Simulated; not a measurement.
# B8Mo2Th2, r2SCAN: a self-consistent calculation at fixed positions

Program: an electronic-structure code (development build), plane waves with its own PAW datasets. The cell is strained, with displaced atoms. It was generated, and needn't be a real material.

## Input

Lengths are in Å, energies in eV and positions fractional. Keys for the starting density, mixing and convergence are left out.

```yaml
crystal:
  lattice:
    - [3.968202, 5.136693, -0.111696]
    - [3.722837, -4.946635, 0.07235]
    - [0.019834, 0.071862, -3.749637]
  atoms:
    - { symbol: B, position: [0.368127, 0.368992, 0.486759] }
    - { symbol: B, position: [0.613505, 0.624814, 0.503222] }
    - { symbol: Mo, position: [0.159446, 0.160927, 0.007904] }
    - { symbol: Mo, position: [0.826355, 0.830886, 0.99583] }
    - { symbol: B, position: [0.101363, 0.904258, 0.496197] }
    - { symbol: B, position: [0.893434, 0.109314, 0.509671] }
    - { symbol: B, position: [0.401458, 0.069902, 0.476042] }
    - { symbol: B, position: [0.612657, 0.929853, 0.490002] }
    - { symbol: B, position: [0.076331, 0.387162, 0.491411] }
    - { symbol: B, position: [0.926593, 0.610813, 0.497279] }
    - { symbol: Th, position: [0.302986, 0.689564, 0.969986] }
    - { symbol: Th, position: [0.694293, 0.299694, 0.023359] }
kpoints:
  mp_grid: { grid: [3, 3, 5], shift: [0.5, 0.0, 0.0] }
magnetization:
  spin_polarized: false
scf:
  occupations: { method: gaussian, width: 0.1315 }
  lower_state_search: "off"
hamiltonian:
  pseudopotentials: { kind: paw }
  xc: r2scan
basis:
  ecutwfc: 500
```

## Result

- Free energy: -37681.9774 eV per cell, -3140.1648 eV per atom (its zero depends on the PAW datasets)
- Energy extrapolated to zero smearing: -37681.9579 eV per cell
- Valence electrons: 76
- k-points at the start of the run: 23
- Spin: not polarised

Electrons near each atom are the smooth valence density's integral over a sphere (radii in Å: B 1.15, Mo 1.40, Th 1.40). The spheres may overlap, only waves up to 11 Å⁻¹ are summed, and the values aren't ionic charges.

| Atom | Electrons |
|---|---|
| B 1 | 2.96 |
| B 2 | 2.92 |
| Mo 3 | 12.83 |
| Mo 4 | 12.80 |
| B 5 | 2.98 |
| B 6 | 3.06 |
| B 7 | 2.98 |
| B 8 | 3.06 |
| B 9 | 3.03 |
| B 10 | 2.92 |
| Th 11 | 8.65 |
| Th 12 | 8.66 |

Long-wave Fourier components of the smooth valence density, as its integral over the cell times exp(-iG·r), in electrons:

| h k l | d, Å | Re | Im |
|---|---|---|---|
| 1 0 0 | 6.257 | 6.91 | 0.48 |
| 0 1 0 | 5.970 | 7.33 | -0.15 |
| 1 -1 0 | 5.035 | 12.2 | 1.11 |
| 1 1 0 | 3.842 | -1.33 | -0.09 |
| 0 0 1 | 3.748 | 15.3 | -0.58 |
| 1 0 1 | 3.259 | 5.45 | 0.49 |
| 0 1 -1 | 3.196 | 6.85 | 0.58 |
| 1 0 -1 | 3.173 | 4.28 | 0.27 |
| 0 1 1 | 3.153 | 2.75 | -0.10 |
| 2 -1 0 | 3.132 | 11.3 | 0.12 |
| 2 0 0 | 3.129 | -11.0 | -0.90 |
| 1 -1 1 | 3.061 | 7.46 | -0.02 |
| 1 -2 0 | 3.022 | 10.7 | -0.58 |
| 0 2 0 | 2.985 | -10.2 | -0.84 |

This state isn't known to be the ground state.
